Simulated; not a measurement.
# Hg3Sc, PBE: a self-consistent calculation at fixed positions

Program: an electronic-structure code (development build), plane waves with its own PAW datasets. The cell is a known structure type with other elements put in, then strained and with its atoms displaced. It was generated, and needn't be a real material.

## Input

Lengths are in Å, energies in eV and positions fractional. Keys for the starting density, mixing and convergence are left out.

```yaml
crystal:
  lattice:
    - [4.998029, -0.106279, -0.119619]
    - [-0.106279, 4.959483, 0.110452]
    - [-0.119619, 0.110452, 5.106779]
  atoms:
    - { symbol: Hg, position: [0.541717, 0.029263, 0.01024] }
    - { symbol: Hg, position: [0.056954, 0.544403, 0.998529] }
    - { symbol: Hg, position: [0.03707, 0.068633, 0.472571] }
    - { symbol: Sc, position: [0.003381, 0.025015, 0.96256] }
kpoints:
  mp_grid: { grid: [4, 4, 4], shift: [0.5, 0.5, 0.0] }
magnetization:
  spin_polarized: false
scf:
  occupations: { method: fermi_dirac }
  lower_state_search: "off"
hamiltonian:
  pseudopotentials: { kind: paw }
  xc: pbe
basis:
  ecutwfc: 420
```

## Result

- Free energy: -43572.8722 eV per cell, -10893.2181 eV per atom (its zero depends on the PAW datasets)
- Energy extrapolated to zero smearing: -43572.8179 eV per cell
- Valence electrons: 71
- k-points at the start of the run: 32
- Spin: not polarised

Electrons near each atom are the smooth valence density's integral over a sphere (radii in Å: Hg 1.40, Sc 1.40). The spheres may overlap, only waves up to 11 Å⁻¹ are summed, and the values aren't ionic charges.

| Atom | Electrons |
|---|---|
| Hg 1 | 18.71 |
| Hg 2 | 18.70 |
| Hg 3 | 18.66 |
| Sc 4 | 10.30 |

Long-wave Fourier components of the smooth valence density, as its integral over the cell times exp(-iG·r), in electrons:

| h k l | d, Å | Re | Im |
|---|---|---|---|
| 0 0 1 | 5.099 | 25.4 | -1.74 |
| 1 0 0 | 4.991 | 24.3 | -5.50 |
| 0 1 0 | 4.953 | 23.9 | -6.72 |
| 1 0 -1 | 3.651 | -6.77 | 1.50 |
| 0 1 1 | 3.630 | -6.45 | 4.53 |
| 1 -1 0 | 3.590 | -7.18 | 6.01 |
| 1 0 1 | 3.487 | -7.03 | 2.09 |
| 0 1 -1 | 3.480 | -4.40 | 7.48 |
| 1 1 0 | 3.445 | -5.70 | 4.43 |
| 1 -1 -1 | 3.028 | -31.3 | 0.35 |
| 1 1 -1 | 2.858 | -23.1 | 18.1 |
| 1 1 1 | 2.852 | -24.5 | 18.8 |
| 1 -1 1 | 2.851 | -29.2 | 0.40 |
| 0 0 2 | 2.550 | 36.3 | 4.92 |

This state isn't known to be the ground state.
